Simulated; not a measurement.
# Mn3ZnN, PBE: a self-consistent calculation at fixed positions

Program: an electronic-structure code (development build), plane waves with its own PAW datasets. The cell is strained, with displaced atoms. It was generated, and needn't be a real material.

## Input

Lengths are in Å, energies in eV and positions fractional. Keys for the starting density, mixing and convergence are left out.

```yaml
crystal:
  lattice:
    - [3.973725, -0.086251, 0.000609]
    - [-0.086251, 4.018005, 0.014761]
    - [0.000609, 0.014761, 4.071241]
  atoms:
    - { symbol: Mn, position: [0.001876, 0.493858, 0.495544] }
    - { symbol: Mn, position: [0.487607, 0.003163, 0.510058] }
    - { symbol: Mn, position: [0.486108, 0.484361, 0.993471] }
    - { symbol: Zn, position: [0.009434, 0.985861, 0.993063] }
    - { symbol: "N", position: [0.513222, 0.512169, 0.489587] }
kpoints:
  mp_grid: { grid: [5, 5, 5], shift: [0.5, 0.5, 0.5] }
magnetization:
  spin_polarized: false
scf:
  occupations: { method: gaussian, width: 0.1178 }
  lower_state_search: "off"
hamiltonian:
  pseudopotentials: { kind: paw }
  xc: pbe
basis:
  ecutwfc: 420
```

## Result

- Free energy: -15398.6032 eV per cell, -3079.7206 eV per atom (its zero depends on the PAW datasets)
- Energy extrapolated to zero smearing: -15398.5581 eV per cell
- Valence electrons: 62
- k-points at the start of the run: 63
- Spin: not polarised

Electrons near each atom are the smooth valence density's integral over a sphere (radii in Å: Mn 1.40, Zn 1.40, N 1.02). The spheres may overlap, only waves up to 11 Å⁻¹ are summed, and the values aren't ionic charges.

| Atom | Electrons |
|---|---|
| Mn 1 | 14.67 |
| Mn 2 | 14.62 |
| Mn 3 | 14.54 |
| Zn 4 | 11.21 |
| N 5 | 5.00 |

Long-wave Fourier components of the smooth valence density, as its integral over the cell times exp(-iG·r), in electrons:

| h k l | d, Å | Re | Im |
|---|---|---|---|
| 0 0 1 | 4.071 | -6.30 | 1.10 |
| 0 1 0 | 4.015 | -6.24 | -0.74 |
| 1 0 0 | 3.971 | -6.16 | -2.38 |
| 1 -1 0 | 2.886 | 1.26 | -1.84 |
| 0 1 1 | 2.869 | 1.33 | 1.16 |
| 0 1 -1 | 2.848 | 1.26 | -1.00 |
| 1 0 1 | 2.843 | 1.36 | -1.50 |
| 1 0 -1 | 2.842 | 1.12 | 0.03 |
| 1 1 0 | 2.764 | 1.05 | 0.72 |
| 1 -1 -1 | 2.360 | 30.4 | -0.92 |
| 1 -1 1 | 2.349 | 30.5 | -0.54 |
| 1 1 1 | 2.293 | 29.7 | 3.09 |
| 1 1 -1 | 2.281 | 29.8 | 2.71 |
| 0 0 2 | 2.036 | 31.3 | 0.94 |

This state isn't known to be the ground state.
